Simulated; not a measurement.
# Be2Tm2P2, r2SCAN: a self-consistent calculation at fixed positions

Program: an electronic-structure code (development build), plane waves with its own PAW datasets. The cell is a known structure type with other elements put in, then strained and with its atoms displaced. It was generated, and needn't be a real material.

## Input

Lengths are in Å, energies in eV and positions fractional. Keys for the starting density, mixing and convergence are left out.

```yaml
crystal:
  lattice:
    - [4.036367, 0.028889, 0.025991]
    - [0.028889, 4.085424, -0.026579]
    - [0.043345, -0.044325, 6.637687]
  atoms:
    - { symbol: Be, position: [0.026078, 0.02709, 0.004073] }
    - { symbol: Be, position: [0.525391, 0.504008, 0.011505] }
    - { symbol: Tm, position: [0.483297, 0.987901, 0.662801] }
    - { symbol: Tm, position: [0.00767, 0.497458, 0.336852] }
    - { symbol: P, position: [0.544393, 0.051743, 0.210213] }
    - { symbol: P, position: [0.016154, 0.512542, 0.784946] }
kpoints:
  mp_grid: { grid: [5, 5, 3], shift: [0.5, 0.0, 0.0] }
magnetization:
  spin_polarized: false
scf:
  occupations: { method: fermi_dirac }
  lower_state_search: standard
hamiltonian:
  pseudopotentials: { kind: paw }
  xc: r2scan
basis:
  ecutwfc: 500
```

## Result

- Free energy: -27552.3223 eV per cell, -4592.0537 eV per atom (its zero depends on the PAW datasets)
- Energy extrapolated to zero smearing: -27552.0194 eV per cell
- Valence electrons: 60
- k-points at the start of the run: 38
- Spin: not polarised

Electrons near each atom are the smooth valence density's integral over a sphere (radii in Å: Be 1.31, Tm 1.40, P 1.39). The spheres may overlap, only waves up to 11 Å⁻¹ are summed, and the values aren't ionic charges.

| Atom | Electrons |
|---|---|
| Be 1 | 1.70 |
| Be 2 | 1.72 |
| Tm 3 | 20.92 |
| Tm 4 | 20.95 |
| P 5 | 4.59 |
| P 6 | 4.51 |

Long-wave Fourier components of the smooth valence density, as its integral over the cell times exp(-iG·r), in electrons:

| h k l | d, Å | Re | Im |
|---|---|---|---|
| 0 0 1 | 6.637 | -16.8 | -0.14 |
| 0 1 0 | 4.085 | -0.23 | 0.21 |
| 1 0 0 | 4.036 | 0.19 | -2.28 |
| 0 1 -1 | 3.500 | 2.35 | -25.5 |
| 1 0 1 | 3.469 | 1.68 | -23.0 |
| 0 1 1 | 3.458 | -2.28 | 23.9 |
| 1 0 -1 | 3.428 | -1.79 | 25.9 |
| 0 0 2 | 3.318 | -18.0 | -0.31 |
| 1 1 0 | 2.892 | -32.7 | -1.32 |
| 1 -1 0 | 2.850 | -32.8 | 0.43 |
| 1 1 -1 | 2.651 | 12.0 | 1.17 |
| 1 1 1 | 2.651 | 18.3 | 1.09 |
| 1 -1 1 | 2.637 | 16.3 | -0.36 |
| 1 -1 -1 | 2.602 | 14.0 | -0.28 |

This state isn't known to be the ground state.
